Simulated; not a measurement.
# Fe2Br2O2, B3LYP: a self-consistent calculation at fixed positions

Program: an electronic-structure code (development build), plane waves with its own PAW datasets. The cell is a known structure type with other elements put in, at an estimated volume. It was generated, and needn't be a real material.

## Input

Lengths are in Å, energies in eV and positions fractional. Keys for the starting density, mixing and convergence are left out.

```yaml
crystal:
  lattice:
    - [3.92027022, 0.0, 0.0]
    - [0.0, 7.99735185, 0.0]
    - [0.0, 0.0, 3.449838]
  atoms:
    - { symbol: Fe, position: [0.0, 0.097, 0.5], spin: 4.0 }
    - { symbol: Fe, position: [0.5, 0.903, 0.0], spin: 4.0 }
    - { symbol: Br, position: [0.0, 0.305, 0.0] }
    - { symbol: Br, position: [0.5, 0.695, 0.5] }
    - { symbol: O, position: [0.0, 0.917, 0.0] }
    - { symbol: O, position: [0.5, 0.083, 0.5] }
kpoints:
  mp_grid: { grid: [5, 3, 5], shift: [0, 0, 0] }
magnetization:
  spin_polarized: true
scf:
  occupations: { method: fermi_dirac }
hamiltonian:
  pseudopotentials: { kind: paw }
  xc: b3lyp
basis:
  ecutwfc: 420
```

## Result

- Free energy: -15700.1887 eV per cell, -2616.6981 eV per atom (its zero depends on the PAW datasets)
- Energy extrapolated to zero smearing: -15700.1887 eV per cell
- Valence electrons: 58
- k-points at the start of the run: 18
- Spin: collinear
- Total spin moment of the cell: about 10.0 μB

Electrons near each atom are the smooth valence density's integral over a sphere (radii in Å: Fe 1.40, Br 1.40, O 0.95). The spheres may overlap, only waves up to 11 Å⁻¹ are summed, and the values aren't ionic charges. The spin moments are the program's own, from other spheres that don't overlap.

| Atom | Electrons | Spin moment, μB |
|---|---|---|
| Fe 1 | 15.54 | 3.83 |
| Fe 2 | 15.54 | 3.83 |
| Br 3 | 6.20 | 0.24 |
| Br 4 | 6.20 | 0.24 |
| O 5 | 5.71 | 0.46 |
| O 6 | 5.71 | 0.46 |

Long-wave Fourier components of the smooth valence density, as its integral over the cell times exp(-iG·r), in electrons:

| h k l | d, Å | Re | Im |
|---|---|---|---|
| 0 1 0 | 7.997 | 30.3 | 0.00 |
| 0 2 0 | 3.999 | 7.24 | 0.00 |
| 1 1 0 | 3.520 | 0.00 | -15.8 |
| 1 -1 0 | 3.520 | 0.00 | 15.8 |
| 0 1 1 | 3.168 | 0.00 | 11.8 |
| 0 1 -1 | 3.168 | 0.00 | 11.8 |
| 1 2 0 | 2.799 | 0.00 | -9.71 |
| 1 -2 0 | 2.799 | 0.00 | 9.71 |
| 0 3 0 | 2.666 | -1.53 | 0.00 |
| 0 2 1 | 2.612 | 0.00 | 29.1 |
| 0 2 -1 | 2.612 | 0.00 | 29.1 |
| 1 0 1 | 2.590 | -8.16 | 0.00 |
| 1 0 -1 | 2.590 | -8.16 | 0.00 |
| 1 1 1 | 2.464 | -10.7 | 0.00 |

This state isn't known to be the ground state. A hybrid can settle in a wrong state on a partly filled d or f shell, so these values are doubtful.
